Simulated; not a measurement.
# Ca2ZnN2, PBE: a self-consistent calculation at fixed positions

Program: an electronic-structure code (development build), plane waves with its own PAW datasets. The cell is a known structure type with other elements put in, at an estimated volume. It was generated, and needn't be a real material.

## Input

Lengths are in Å, energies in eV and positions fractional. Keys for the starting density, mixing and convergence are left out.

```yaml
crystal:
  lattice:
    - [0.0, 3.799156, 0.0]
    - [3.799156, 0.0, 0.0]
    - [1.899578, 1.899578, -5.972782]
  atoms:
    - { symbol: Ca, position: [0.3443, 0.3443, 0.3114] }
    - { symbol: Ca, position: [0.6557, 0.6557, 0.6886] }
    - { symbol: Zn, position: [0.0, 0.0, 0.0] }
    - { symbol: "N", position: [0.1411, 0.1411, 0.7178] }
    - { symbol: "N", position: [0.8589, 0.8589, 0.2822] }
kpoints:
  mp_grid: { grid: [5, 5, 3], shift: [0.5, 0.5, 0.0] }
magnetization:
  spin_polarized: false
scf:
  occupations: { method: methfessel_paxton, width: 0.2321 }
  lower_state_search: "off"
hamiltonian:
  pseudopotentials: { kind: paw }
  xc: pbe
basis:
  ecutwfc: 420
```

## Result

- Free energy: -7723.4835 eV per cell, -1544.6967 eV per atom (its zero depends on the PAW datasets)
- Energy extrapolated to zero smearing: -7723.4835 eV per cell
- Valence electrons: 42
- k-points at the start of the run: 24
- Spin: not polarised

Electrons near each atom are the smooth valence density's integral over a sphere (radii in Å: Ca 1.40, Zn 1.40, N 1.02). The spheres may overlap, only waves up to 11 Å⁻¹ are summed, and the values aren't ionic charges.

| Atom | Electrons |
|---|---|
| Ca 1 | 8.46 |
| Ca 2 | 8.46 |
| Zn 3 | 12.79 |
| N 4 | 4.89 |
| N 5 | 4.89 |

Long-wave Fourier components of the smooth valence density, as the integral over the cell of the density times exp(-iG·r), in electrons:

| h k l | d, Å | Re | Im |
|---|---|---|---|
| 0 0 1 | 5.973 | 2.50 | 0.00 |
| 0 1 0 | 3.620 | 7.12 | 0.00 |
| 0 1 1 | 3.620 | 7.12 | 0.00 |
| 1 0 0 | 3.620 | 7.12 | 0.00 |
| 1 0 1 | 3.620 | 7.12 | 0.00 |
| 0 0 2 | 2.986 | -6.35 | 0.00 |
| 0 1 2 | 2.749 | 12.5 | 0.00 |
| 0 1 -1 | 2.749 | 12.5 | 0.00 |
| 1 0 2 | 2.749 | 12.5 | 0.00 |
| 1 0 -1 | 2.749 | 12.5 | 0.00 |
| 1 1 1 | 2.686 | 24.3 | 0.00 |
| 1 -1 0 | 2.686 | 24.3 | 0.00 |
| 1 1 0 | 2.450 | 2.65 | 0.00 |
| 1 1 2 | 2.450 | 2.65 | 0.00 |

This state isn't known to be the ground state.
